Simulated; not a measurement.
# Mg2CaAs2, r2SCAN: a self-consistent calculation at fixed positions

Program: an electronic-structure code (development build), plane waves with its own PAW datasets. The cell is a crystal's, with a point defect. It was generated, and needn't be a real material.

## Input

Lengths are in Å, energies in eV and positions fractional. Keys for the starting density, mixing and convergence are left out.

```yaml
crystal:
  lattice:
    - [2.097762, 3.651123, 0.000184]
    - [-2.096268, 3.65026, 0.008369]
    - [-0.013447, 0.008112, 6.899931]
  atoms:
    - { symbol: Mg, position: [0.02401, 0.013625, 0.011042] }
    - { symbol: Ca, position: [0.380458, 0.313905, 0.634362] }
    - { symbol: Mg, position: [0.67102, 0.600111, 0.397104] }
    - { symbol: As, position: [0.322399, 0.349606, 0.229814] }
    - { symbol: As, position: [0.660915, 0.654899, 0.741344] }
kpoints:
  mp_grid: { grid: [5, 5, 3], shift: [0.0, 0.5, 0.5] }
magnetization:
  spin_polarized: false
scf:
  occupations: { method: fermi_dirac }
  lower_state_search: "off"
hamiltonian:
  pseudopotentials: { kind: paw }
  xc: r2scan
basis:
  ecutwfc: 500
```

## Result

- Free energy: -15406.0760 eV per cell, -3081.2152 eV per atom (its zero depends on the PAW datasets)
- Energy extrapolated to zero smearing: -15406.0760 eV per cell
- Valence electrons: 60
- k-points at the start of the run: 38
- Spin: not polarised

Electrons near each atom are the smooth valence density's integral over a sphere (radii in Å: Mg 1.40, Ca 1.40, As 1.40). The spheres may overlap, only waves up to 11 Å⁻¹ are summed, and the values aren't ionic charges.

| Atom | Electrons |
|---|---|
| Mg 1 | 8.69 |
| Ca 2 | 8.94 |
| Mg 3 | 9.22 |
| As 4 | 14.29 |
| As 5 | 14.53 |

Long-wave Fourier components of the smooth valence density, as the integral over the cell of the density times exp(-iG·r), in electrons:

| h k l | d, Å | Re | Im |
|---|---|---|---|
| 0 0 1 | 6.900 | -2.99 | 0.49 |
| 1 1 0 | 3.651 | -5.83 | -3.63 |
| 1 0 0 | 3.637 | -12.0 | 0.56 |
| 0 1 0 | 3.636 | -14.3 | -1.92 |
| 0 0 2 | 3.450 | -13.2 | -4.12 |
| 1 1 1 | 3.230 | 19.2 | 1.34 |
| 1 1 -1 | 3.224 | -1.65 | 2.81 |
| 0 1 1 | 3.223 | 2.34 | -0.47 |
| 1 0 -1 | 3.221 | 24.3 | -2.49 |
| 1 0 1 | 3.215 | 0.88 | -7.89 |
| 0 1 -1 | 3.211 | 23.7 | -3.48 |
| 1 1 2 | 2.510 | 25.1 | -1.90 |
| 0 1 2 | 2.508 | 5.98 | -1.59 |
| 1 0 -2 | 2.506 | 24.2 | 0.05 |

This state isn't known to be the ground state.
